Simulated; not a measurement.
# BTiO3, r2SCAN: a self-consistent calculation at fixed positions

Program: an electronic-structure code (development build), plane waves with its own PAW datasets. The cell is a known structure type with other elements put in, at an estimated volume. It was generated, and needn't be a real material.

## Input

Lengths are in Å, energies in eV and positions fractional. Keys for the starting density, mixing and convergence are left out.

```yaml
crystal:
  lattice:
    - [3.41589553, 0.0, 0.0]
    - [0.0, 3.41589553, 0.0]
    - [0.0, 0.0, 3.41589553]
  atoms:
    - { symbol: B, position: [0.0, 0.0, 0.0] }
    - { symbol: Ti, position: [0.5, 0.5, 0.5] }
    - { symbol: O, position: [0.0, 0.5, 0.5] }
    - { symbol: O, position: [0.5, 0.0, 0.5] }
    - { symbol: O, position: [0.5, 0.5, 0.0] }
kpoints:
  mp_grid: { grid: [5, 5, 5], shift: [0.0, 0.0, 0.0] }
magnetization:
  spin_polarized: false
scf:
  occupations: { method: fermi_dirac }
  lower_state_search: "off"
hamiltonian:
  pseudopotentials: { kind: paw }
  xc: r2scan
basis:
  ecutwfc: 500
```

## Result

- Free energy: -4358.7282 eV per cell, -871.7456 eV per atom (its zero depends on the PAW datasets)
- Energy extrapolated to zero smearing: -4358.6700 eV per cell
- Valence electrons: 33
- k-points at the start of the run: 10
- Spin: not polarised

Electrons near each atom are the smooth valence density's integral over a sphere (radii in Å: B 1.15, Ti 1.40, O 0.95). The spheres may overlap, only waves up to 11 Å⁻¹ are summed, and the values aren't ionic charges.

| Atom | Electrons |
|---|---|
| B 1 | 1.86 |
| Ti 2 | 15.73 |
| O 3 | 5.97 |
| O 4 | 5.97 |
| O 5 | 5.97 |

Long-wave Fourier components of the smooth valence density, as its integral over the cell times exp(-iG·r), in electrons:

| h k l | d, Å | Re | Im |
|---|---|---|---|
| 0 0 1 | 3.416 | -11.5 | 0.00 |
| 0 1 0 | 3.416 | -11.5 | 0.00 |
| 1 0 0 | 3.416 | -11.5 | 0.00 |
| 0 1 1 | 2.415 | 2.83 | 0.00 |
| 0 1 -1 | 2.415 | 2.83 | 0.00 |
| 1 0 1 | 2.415 | 2.83 | 0.00 |
| 1 0 -1 | 2.415 | 2.83 | 0.00 |
| 1 1 0 | 2.415 | 2.83 | 0.00 |
| 1 -1 0 | 2.415 | 2.83 | 0.00 |
| 1 1 1 | 1.972 | 4.65 | 0.00 |
| 1 1 -1 | 1.972 | 4.65 | 0.00 |
| 1 -1 1 | 1.972 | 4.65 | 0.00 |
| 1 -1 -1 | 1.972 | 4.65 | 0.00 |
| 0 0 2 | 1.708 | 11.3 | 0.00 |

This state isn't known to be the ground state.
